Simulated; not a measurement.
# I4ScP, r2SCAN: a self-consistent calculation at fixed positions

Program: an electronic-structure code (development build), plane waves with its own PAW datasets. The cell is a known structure type with other elements put in, at an estimated volume. It was generated, and needn't be a real material.

## Input

Lengths are in Å, energies in eV and positions fractional. Keys for the starting density, mixing and convergence are left out.

```yaml
crystal:
  lattice:
    - [0.0, 6.686715, 0.0]
    - [6.686715, 0.0, 0.0]
    - [3.343357, 3.343357, -5.38576]
  atoms:
    - { symbol: I, position: [0.3691, 0.4359, 0.7396] }
    - { symbol: I, position: [0.5641, 0.1087, 0.2604] }
    - { symbol: I, position: [0.8913, 0.8245, 0.7396] }
    - { symbol: I, position: [0.1755, 0.6309, 0.2604] }
    - { symbol: Sc, position: [0.0, 0.0, 0.0] }
    - { symbol: P, position: [0.25, 0.75, 0.5] }
kpoints:
  mp_grid: { grid: [3, 3, 4], shift: [0.5, 0.5, 0.5] }
magnetization:
  spin_polarized: false
scf:
  occupations: { method: cold, width: 0.0306 }
  lower_state_search: "off"
hamiltonian:
  pseudopotentials: { kind: paw }
  xc: r2scan
basis:
  ecutwfc: 500
```

## Result

- Free energy: -33011.1411 eV per cell, -5501.8569 eV per atom (its zero depends on the PAW datasets)
- Energy extrapolated to zero smearing: -33011.1407 eV per cell
- Valence electrons: 84
- k-points at the start of the run: 18
- Spin: not polarised

Electrons near each atom are the smooth valence density's integral over a sphere (radii in Å: I 1.40, Sc 1.40, P 1.39). The spheres may overlap, only waves up to 11 Å⁻¹ are summed, and the values aren't ionic charges.

| Atom | Electrons |
|---|---|
| I 1 | 15.16 |
| I 2 | 15.16 |
| I 3 | 15.16 |
| I 4 | 15.16 |
| Sc 5 | 9.36 |
| P 6 | 4.81 |

Long-wave Fourier components of the smooth valence density, as its integral over the cell times exp(-iG·r), in electrons:

| h k l | d, Å | Re | Im |
|---|---|---|---|
| 0 1 1 | 5.681 | 3.56 | -12.3 |
| 1 0 0 | 5.681 | 3.57 | -12.3 |
| 1 0 1 | 5.681 | 3.57 | 12.3 |
| 0 1 0 | 5.681 | 3.56 | 12.3 |
| 0 0 1 | 5.386 | 1.64 | 0.00 |
| 1 1 1 | 4.728 | 3.75 | 0.00 |
| 1 -1 0 | 4.728 | 3.74 | 0.00 |
| 1 1 0 | 3.553 | 9.48 | 43.1 |
| 1 1 2 | 3.553 | 9.48 | -43.1 |
| 1 -1 1 | 3.553 | 9.48 | 43.0 |
| 1 -1 -1 | 3.553 | 9.48 | -43.1 |
| 0 2 1 | 3.343 | -29.8 | 0.00 |
| 2 0 1 | 3.343 | -29.8 | 0.00 |
| 0 1 2 | 3.163 | 11.1 | -3.69 |

This state isn't known to be the ground state.
